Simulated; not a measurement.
# SnSe4Cu2Hg, r2SCAN: a self-consistent calculation at fixed positions

Program: an electronic-structure code (development build), plane waves with its own PAW datasets. The cell is strained, with displaced atoms. It was generated, and needn't be a real material.

## Input

Lengths are in Å, energies in eV and positions fractional. Keys for the starting density, mixing and convergence are left out.

```yaml
crystal:
  lattice:
    - [-1.7e-05, 5.872432, -0.00707]
    - [5.8782, -1.7e-05, -0.001299]
    - [2.940364, 2.943132, -5.76683]
  atoms:
    - { symbol: Sn, position: [0.470946, 0.507009, 0.015796] }
    - { symbol: Se, position: [0.391181, 0.370692, 0.748261] }
    - { symbol: Se, position: [0.597351, 0.090541, 0.257343] }
    - { symbol: Se, position: [0.903068, 0.857623, 0.725546] }
    - { symbol: Se, position: [0.10694, 0.646169, 0.262261] }
    - { symbol: Cu, position: [0.749264, 0.261615, 0.510686] }
    - { symbol: Cu, position: [0.24894, 0.69521, 0.533675] }
    - { symbol: Hg, position: [0.984966, 0.052981, 0.999005] }
kpoints:
  mp_grid: { grid: [4, 4, 3], shift: [0.0, 0.0, 0.0] }
magnetization:
  spin_polarized: false
scf:
  occupations: { method: fermi_dirac }
  lower_state_search: "off"
hamiltonian:
  pseudopotentials: { kind: paw }
  xc: r2scan
basis:
  ecutwfc: 500
```

## Result

- Free energy: -55043.0763 eV per cell, -6880.3845 eV per atom (its zero depends on the PAW datasets)
- Energy extrapolated to zero smearing: -55043.0645 eV per cell
- Valence electrons: 136
- k-points at the start of the run: 26
- Spin: not polarised

Electrons near each atom are the smooth valence density's integral over a sphere (radii in Å: Sn 1.40, Se 1.40, Cu 1.40, Hg 1.40). The spheres may overlap, only waves up to 11 Å⁻¹ are summed, and the values aren't ionic charges.

| Atom | Electrons |
|---|---|
| Sn 1 | 12.22 |
| Se 2 | 15.27 |
| Se 3 | 15.18 |
| Se 4 | 15.06 |
| Se 5 | 15.12 |
| Cu 6 | 18.34 |
| Cu 7 | 18.62 |
| Hg 8 | 18.77 |

Long-wave Fourier components of the smooth valence density, as the integral over the cell of the density times exp(-iG·r), in electrons:

| h k l | d, Å | Re | Im |
|---|---|---|---|
| 0 0 1 | 5.763 | -9.78 | 3.71 |
| 1 0 1 | 5.237 | 6.29 | 0.66 |
| 0 1 1 | 5.237 | 11.3 | -10.1 |
| 0 1 0 | 5.236 | 0.06 | -1.64 |
| 1 0 0 | 5.227 | 5.91 | -1.89 |
| 1 -1 0 | 4.154 | -8.29 | 4.91 |
| 1 1 1 | 4.154 | -8.24 | -0.40 |
| 1 1 2 | 3.373 | 55.9 | -53.4 |
| 1 -1 1 | 3.372 | 51.4 | 45.3 |
| 1 -1 -1 | 3.368 | 48.3 | -36.3 |
| 1 1 0 | 3.367 | 49.0 | 48.0 |
| 1 0 2 | 3.219 | 3.15 | 2.08 |
| 0 1 2 | 3.216 | 2.37 | -7.02 |
| 0 1 -1 | 3.215 | 8.71 | -0.79 |

This state isn't known to be the ground state.
